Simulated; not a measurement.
# S2CuSc, PBE: a self-consistent calculation at fixed positions

Program: an electronic-structure code (development build), plane waves with its own PAW datasets. The cell is a crystal's, with a point defect. It was generated, and needn't be a real material.

## Input

Lengths are in Å, energies in eV and positions fractional. Keys for the starting density, mixing and convergence are left out.

```yaml
crystal:
  lattice:
    - [1.845238, 3.192135, 0.006236]
    - [-1.846721, 3.192992, 0.006305]
    - [-0.000112, 0.011827, 6.02796]
  atoms:
    - { symbol: S, position: [0.330384, 0.341687, 0.769273] }
    - { symbol: Cu, position: [0.678596, 0.652293, 0.256449] }
    - { symbol: S, position: [0.361837, 0.333883, 0.421033] }
    - { symbol: Sc, position: [0.990366, 0.021876, 0.977856] }
kpoints:
  mp_grid: { grid: [6, 6, 3], shift: [0.5, 0.5, 0.0] }
magnetization:
  spin_polarized: false
scf:
  occupations: { method: cold, width: 0.0155 }
  lower_state_search: "off"
hamiltonian:
  pseudopotentials: { kind: paw }
  xc: pbe
basis:
  ecutwfc: 420
```

## Result

- Free energy: -10567.3307 eV per cell, -2641.8327 eV per atom (its zero depends on the PAW datasets)
- Energy extrapolated to zero smearing: -10567.3306 eV per cell
- Valence electrons: 42
- k-points at the start of the run: 54
- Spin: not polarised

Electrons near each atom are the smooth valence density's integral over a sphere (radii in Å: S 1.32, Cu 1.40, Sc 1.40). The spheres may overlap, only waves up to 11 Å⁻¹ are summed, and the values aren't ionic charges.

| Atom | Electrons |
|---|---|
| S 1 | 5.63 |
| Cu 2 | 18.82 |
| S 3 | 5.52 |
| Sc 4 | 9.70 |

Long-wave Fourier components of the smooth valence density, as the integral over the cell of the density times exp(-iG·r), in electrons:

| h k l | d, Å | Re | Im |
|---|---|---|---|
| 0 0 1 | 6.028 | 4.82 | -13.8 |
| 0 1 0 | 3.197 | -5.09 | 6.47 |
| 1 0 0 | 3.196 | -3.13 | 9.22 |
| 1 1 0 | 3.192 | -3.01 | -8.40 |
| 0 0 2 | 3.014 | -9.53 | 5.85 |
| 0 1 1 | 2.826 | 19.7 | 8.51 |
| 1 1 1 | 2.826 | -6.63 | 5.36 |
| 1 0 1 | 2.826 | 21.1 | 7.71 |
| 0 1 -1 | 2.822 | -5.67 | -8.04 |
| 1 0 -1 | 2.821 | -6.61 | -5.40 |
| 1 1 -1 | 2.817 | 19.9 | -8.58 |
| 1 1 2 | 2.196 | 10.3 | 10.2 |
| 0 1 2 | 2.195 | 12.3 | -10.0 |
| 1 0 2 | 2.195 | 10.0 | -10.0 |

This state isn't known to be the ground state.
